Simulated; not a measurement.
# VF3K, HSE06: a self-consistent calculation at fixed positions

Program: an electronic-structure code (development build), plane waves with its own PAW datasets. The cell is strained, with displaced atoms. It was generated, and needn't be a real material.

## Input

Lengths are in Å, energies in eV and positions fractional. Keys for the starting density, mixing and convergence are left out.

```yaml
crystal:
  lattice:
    - [4.145081, -0.005362, 0.010774]
    - [-0.005362, 4.141563, 0.009738]
    - [0.010774, 0.009738, 4.133624]
  atoms:
    - { symbol: V, position: [0.522119, 0.497245, 0.503994], spin: 2.0 }
    - { symbol: F, position: [0.512205, 0.477622, 0.00739] }
    - { symbol: F, position: [0.071213, 0.531974, 0.447116] }
    - { symbol: F, position: [0.528011, 0.990931, 0.523884] }
    - { symbol: K, position: [0.988765, 0.030028, 0.015869] }
kpoints:
  mp_grid: { grid: [4, 4, 4], shift: [0, 0, 0] }
magnetization:
  spin_polarized: true
scf:
  occupations: { method: fermi_dirac }
hamiltonian:
  pseudopotentials: { kind: paw }
  xc: hse06
basis:
  ecutwfc: 420
```

## Result

- Free energy: -6880.6212 eV per cell, -1376.1242 eV per atom (its zero depends on the PAW datasets)
- Energy extrapolated to zero smearing: -6880.6212 eV per cell
- Valence electrons: 43
- k-points at the start of the run: 36
- Spin: collinear
- Total spin moment of the cell: about 3.0 μB

Electrons near each atom are the smooth valence density's integral over a sphere (radii in Å: V 1.40, F 0.96, K 1.40). The spheres may overlap, only waves up to 11 Å⁻¹ are summed, and the values aren't ionic charges. The spin moments are the program's own, from other spheres that don't overlap.

| Atom | Electrons | Spin moment, μB |
|---|---|---|
| V 1 | 12.44 | 2.10 |
| F 2 | 6.78 | 0.03 |
| F 3 | 6.80 | 0.03 |
| F 4 | 6.78 | 0.03 |
| K 5 | 7.83 | 0.00 |

Long-wave Fourier components of the smooth valence density, as its integral over the cell times exp(-iG·r), in electrons:

| h k l | d, Å | Re | Im |
|---|---|---|---|
| 1 0 0 | 4.145 | -10.3 | 0.69 |
| 0 1 0 | 4.141 | -9.81 | -0.64 |
| 0 0 1 | 4.133 | -9.48 | -1.79 |
| 1 0 1 | 2.935 | 7.41 | -1.95 |
| 1 -1 0 | 2.934 | 7.66 | 1.41 |
| 0 1 1 | 2.933 | 7.53 | -0.76 |
| 1 1 0 | 2.926 | 8.76 | 2.75 |
| 1 0 -1 | 2.919 | 9.15 | 3.80 |
| 0 1 -1 | 2.919 | 7.12 | -5.03 |
| 1 1 1 | 2.396 | 10.8 | -2.50 |
| 1 -1 1 | 2.393 | 10.7 | -0.72 |
| 1 -1 -1 | 2.392 | 10.1 | -1.53 |
| 1 1 -1 | 2.380 | 9.03 | -2.69 |
| 2 0 0 | 2.072 | 19.6 | -6.62 |

This state isn't known to be the ground state. A hybrid can settle in a wrong state on a partly filled d or f shell, so these values are doubtful.
